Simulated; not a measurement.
# Sr2Pd6Pt2, PBE: a self-consistent calculation at fixed positions

Program: an electronic-structure code (development build), plane waves with its own PAW datasets. The cell is disordered. It was generated, and needn't be a real material.

## Input

Lengths are in Å, energies in eV and positions fractional. Keys for the starting density, mixing and convergence are left out.

```yaml
crystal:
  lattice:
    - [6.193246, -0.123625, -0.466471]
    - [-0.771226, 6.323645, -0.460974]
    - [0.771481, -0.113183, 5.22506]
  atoms:
    - { symbol: Sr, position: [0.785046, 0.244404, 0.774304] }
    - { symbol: Sr, position: [0.1852, 0.519137, 0.234699] }
    - { symbol: Pd, position: [0.404057, 0.543706, 0.719411] }
    - { symbol: Pd, position: [0.983391, 0.066662, 0.184125] }
    - { symbol: Pd, position: [0.699971, 0.744452, 0.022223] }
    - { symbol: Pd, position: [0.515522, 0.90447, 0.46593] }
    - { symbol: Pd, position: [0.061854, 0.751937, 0.729869] }
    - { symbol: Pd, position: [0.704912, 0.431999, 0.306337] }
    - { symbol: Pt, position: [0.407414, 0.134641, 0.127105] }
    - { symbol: Pt, position: [0.236162, 0.144564, 0.695093] }
kpoints:
  mp_grid: { grid: [3, 3, 4], shift: [0.0, 0.5, 0.5] }
magnetization:
  spin_polarized: false
scf:
  occupations: { method: fermi_dirac }
  lower_state_search: "off"
hamiltonian:
  pseudopotentials: { kind: paw }
  xc: pbe
basis:
  ecutwfc: 420
```

## Result

- Free energy: -73972.2164 eV per cell, -7397.2216 eV per atom (its zero depends on the PAW datasets)
- Energy extrapolated to zero smearing: -73972.0406 eV per cell
- Valence electrons: 164
- k-points at the start of the run: 18
- Spin: not polarised

Electrons near each atom are the smooth valence density's integral over a sphere (radii in Å: Sr 1.40, Pd 1.40, Pt 1.40). The spheres may overlap, only waves up to 11 Å⁻¹ are summed, and the values aren't ionic charges.

| Atom | Electrons |
|---|---|
| Sr 1 | 8.18 |
| Sr 2 | 8.16 |
| Pd 3 | 17.30 |
| Pd 4 | 17.19 |
| Pd 5 | 17.23 |
| Pd 6 | 17.22 |
| Pd 7 | 17.19 |
| Pd 8 | 17.25 |
| Pt 9 | 16.95 |
| Pt 10 | 16.95 |

Long-wave Fourier components of the smooth valence density, as its integral over the cell times exp(-iG·r), in electrons:

| h k l | d, Å | Re | Im |
|---|---|---|---|
| 0 1 0 | 6.296 | 10.1 | 1.02 |
| 1 0 0 | 6.145 | -14.8 | -5.22 |
| 0 0 1 | 5.242 | 3.43 | -0.26 |
| 1 -1 0 | 4.709 | 17.7 | -10.5 |
| 0 1 -1 | 4.247 | 18.6 | 6.46 |
| 1 1 0 | 4.141 | -2.77 | -9.98 |
| 1 0 1 | 4.107 | 34.1 | 13.9 |
| 1 0 -1 | 3.879 | -15.7 | 5.53 |
| 0 1 1 | 3.841 | -11.7 | -8.34 |
| 1 -1 1 | 3.734 | 20.4 | 0.20 |
| 1 -1 -1 | 3.311 | 20.6 | -6.94 |
| 1 1 -1 | 3.295 | 7.90 | -2.04 |
| 1 1 1 | 3.206 | -20.0 | 14.3 |
| 0 2 0 | 3.148 | 2.17 | -19.2 |

This state isn't known to be the ground state.
